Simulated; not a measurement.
# BH2, r2SCAN: a self-consistent calculation at fixed positions

Program: an electronic-structure code (development build), plane waves with its own PAW datasets. The system is an isolated atom, molecule or cluster in a periodic box.

## Input

Lengths are in Å, energies in eV and positions fractional. Keys for the starting density, mixing and convergence are left out.

```yaml
crystal:
  lattice:
    - [10.041596, 0.0, 0.0]
    - [0.0, 9.962757, 0.0]
    - [0.0, 0.0, 11.910112]
  atoms:
    - { symbol: B, position: [0.470728218, 0.518521505, 0.50887009], spin: 1.0 }
    - { symbol: H, position: [0.506320382, 0.524437041, 0.418622584] }
    - { symbol: H, position: [0.529271782, 0.475562959, 0.581377416] }
kpoints:
  mp_grid: { grid: [1, 1, 1], shift: [0.0, 0.0, 0.0] }
magnetization:
  spin_polarized: true
scf:
  occupations: { method: fermi_dirac }
hamiltonian:
  pseudopotentials: { kind: paw }
  xc: r2scan
basis:
  ecutwfc: 500
```

## Result

- Free energy: -185.1232 eV per cell, -61.7077 eV per atom (its zero depends on the PAW datasets)
- Energy extrapolated to zero smearing: -185.1231 eV per cell
- Valence electrons: 5
- k-points at the start of the run: 1
- Spin: collinear
- Total spin moment of the cell: about 1.0 μB

Electrons near each atom are the smooth valence density's integral over a sphere (radii in Å: B 1.15, H 0.66). The spheres may overlap, only waves up to 11 Å⁻¹ are summed, and the values aren't ionic charges. The spin moments are the program's own, from other spheres that don't overlap.

| Atom | Electrons | Spin moment, μB |
|---|---|---|
| B 1 | 2.86 | 0.10 |
| H 2 | 0.84 | 0.01 |
| H 3 | 0.85 | 0.01 |

Long-wave Fourier components of the smooth valence density, as its integral over the cell times exp(-iG·r), in electrons:

| h k l | d, Å | Re | Im |
|---|---|---|---|
| 0 0 1 | 11.910 | -4.52 | 0.17 |
| 1 0 0 | 10.042 | -4.60 | -0.33 |
| 0 1 0 | 9.963 | -4.68 | 0.34 |
| 1 0 1 | 7.677 | 4.13 | 0.19 |
| 1 0 -1 | 7.677 | 4.17 | 0.46 |
| 0 1 1 | 7.642 | 4.37 | -0.48 |
| 0 1 -1 | 7.642 | 4.10 | -0.17 |
| 1 1 0 | 7.072 | 4.46 | -0.01 |
| 1 -1 0 | 7.072 | 4.18 | 0.59 |
| 1 1 1 | 6.081 | -4.14 | 0.14 |
| 1 1 -1 | 6.081 | -3.92 | -0.15 |
| 1 -1 1 | 6.081 | -3.62 | -0.45 |
| 1 -1 -1 | 6.081 | -3.93 | -0.67 |
| 0 0 2 | 5.955 | 3.28 | -0.27 |

This state isn't known to be the ground state.
